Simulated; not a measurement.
# Sb2Se2Te, r2SCAN: a self-consistent calculation at fixed positions

Program: an electronic-structure code (development build), plane waves with its own PAW datasets. The cell is a known structure type with other elements put in, at an estimated volume. It was generated, and needn't be a real material.

## Input

Lengths are in Å, energies in eV and positions fractional. Keys for the starting density, mixing and convergence are left out.

```yaml
crystal:
  lattice:
    - [4.083479, 0.0, 0.0]
    - [-2.041739, 3.536402, 0.0]
    - [-2.041739, 1.178801, 9.481256]
  atoms:
    - { symbol: Sb, position: [0.39806, 0.60194, 0.19418] }
    - { symbol: Sb, position: [0.60194, 0.39806, 0.80582] }
    - { symbol: Se, position: [0.2116, 0.7884, 0.6348] }
    - { symbol: Se, position: [0.7884, 0.2116, 0.3652] }
    - { symbol: Te, position: [0.0, 0.0, 0.0] }
kpoints:
  mp_grid: { grid: [5, 5, 2], shift: [0.5, 0.5, 0.0] }
magnetization:
  spin_polarized: false
scf:
  occupations: { method: methfessel_paxton, width: 0.046 }
  lower_state_search: "off"
hamiltonian:
  pseudopotentials: { kind: paw }
  xc: r2scan
basis:
  ecutwfc: 500
```

## Result

- Free energy: -30949.8318 eV per cell, -6189.9664 eV per atom (its zero depends on the PAW datasets)
- Energy extrapolated to zero smearing: -30949.8318 eV per cell
- Valence electrons: 78
- k-points at the start of the run: 18
- Spin: not polarised

Electrons near each atom are the smooth valence density's integral over a sphere (radii in Å: Sb 1.40, Se 1.40, Te 1.40). The spheres may overlap, only waves up to 11 Å⁻¹ are summed, and the values aren't ionic charges.

| Atom | Electrons |
|---|---|
| Sb 1 | 12.92 |
| Sb 2 | 12.92 |
| Se 3 | 14.87 |
| Se 4 | 14.87 |
| Te 5 | 14.24 |

Long-wave Fourier components of the smooth valence density, as its integral over the cell times exp(-iG·r), in electrons:

| h k l | d, Å | Re | Im |
|---|---|---|---|
| 0 0 1 | 9.481 | 4.31 | 0.00 |
| 0 0 2 | 4.741 | -8.51 | 0.00 |
| 1 0 0 | 3.509 | 0.45 | 0.00 |
| 0 1 0 | 3.509 | 0.45 | 0.00 |
| 1 -1 -1 | 3.509 | 0.46 | 0.00 |
| 1 0 -1 | 3.432 | -4.88 | 0.00 |
| 0 1 1 | 3.432 | -4.88 | 0.00 |
| 1 -1 0 | 3.432 | -4.87 | 0.00 |
| 1 0 1 | 3.166 | 7.27 | 0.00 |
| 1 -1 -2 | 3.166 | 7.28 | 0.00 |
| 0 1 -1 | 3.166 | 7.27 | 0.00 |
| 0 0 3 | 3.160 | 12.4 | 0.00 |
| 0 1 2 | 3.003 | 47.3 | 0.00 |
| 1 0 -2 | 3.003 | 47.3 | 0.00 |

This state isn't known to be the ground state.
